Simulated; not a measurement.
# Ti2O4, r2SCAN +U: a self-consistent calculation at fixed positions

Program: an electronic-structure code (development build), plane waves with its own PAW datasets. The cell is strained, with displaced atoms. It was generated, and needn't be a real material.

## Input

Lengths are in Å, energies in eV and positions fractional. Keys for the starting density, mixing and convergence are left out.

```yaml
crystal:
  lattice:
    - [0.032322, 3.835366, -0.082894]
    - [3.793946, 0.032322, 0.009684]
    - [1.900897, 2.038595, -4.891755]
  atoms:
    - { symbol: Ti, position: [0.98643, 0.01602, 0.005294] }
    - { symbol: Ti, position: [0.763068, 0.2713, 0.459841] }
    - { symbol: O, position: [0.218457, 0.183511, 0.586111] }
    - { symbol: O, position: [0.954212, 0.456244, 0.087387] }
    - { symbol: O, position: [0.564997, 0.090922, 0.878695] }
    - { symbol: O, position: [0.756837, 0.788713, 0.422475] }
kpoints:
  mp_grid: { grid: [5, 5, 4], shift: [0.0, 0.0, 0.0] }
magnetization:
  spin_polarized: false
scf:
  occupations: { method: tetrahedron }
hamiltonian:
  pseudopotentials: { kind: paw }
  xc: r2scan
  hubbard:
    projectors: all-electron-ortho-atomic
    sites: [{ species: Ti, l: d, u_eff: 4.21 }]
    double_counting: amf
basis:
  ecutwfc: 500
```

## Result

- Free energy: -7291.9665 eV per cell, -1215.3278 eV per atom (its zero depends on the PAW datasets)
- Valence electrons: 48
- k-points at the start of the run: 51
- Spin: not polarised

Electrons near each atom are the smooth valence density's integral over a sphere (radii in Å: Ti 1.40, O 0.95). The spheres may overlap, only waves up to 11 Å⁻¹ are summed, and the values aren't ionic charges.

| Atom | Electrons |
|---|---|
| Ti 1 | 11.65 |
| Ti 2 | 12.16 |
| O 3 | 5.74 |
| O 4 | 5.87 |
| O 5 | 5.73 |
| O 6 | 5.80 |

Eigenvalues of the Hubbard occupation matrices (for one spin):

- Ti 1 3d: 0.16 0.16 0.17 0.29 0.30
- Ti 2 3d: 0.16 0.17 0.18 0.29 0.31

Long-wave Fourier components of the smooth valence density, as its integral over the cell times exp(-iG·r), in electrons:

| h k l | d, Å | Re | Im |
|---|---|---|---|
| 0 0 1 | 4.852 | -0.66 | -1.40 |
| 1 0 1 | 3.618 | 13.3 | -10.3 |
| 0 1 0 | 3.540 | 9.44 | -12.4 |
| 0 1 1 | 3.526 | 8.79 | 9.16 |
| 1 0 0 | 3.513 | 9.85 | 12.0 |
| 1 1 1 | 2.719 | -0.01 | 1.42 |
| 1 -1 0 | 2.673 | -0.25 | 0.05 |
| 1 0 2 | 2.526 | -1.76 | -0.96 |
| 0 1 -1 | 2.468 | 0.78 | -2.15 |
| 0 1 2 | 2.454 | 2.68 | -0.74 |
| 0 0 2 | 2.426 | 17.0 | 2.68 |
| 1 0 -1 | 2.421 | 0.41 | 1.09 |
| 1 1 2 | 2.400 | -1.31 | 0.49 |
| 1 -1 1 | 2.376 | 0.24 | 1.80 |

This state isn't known to be the ground state.
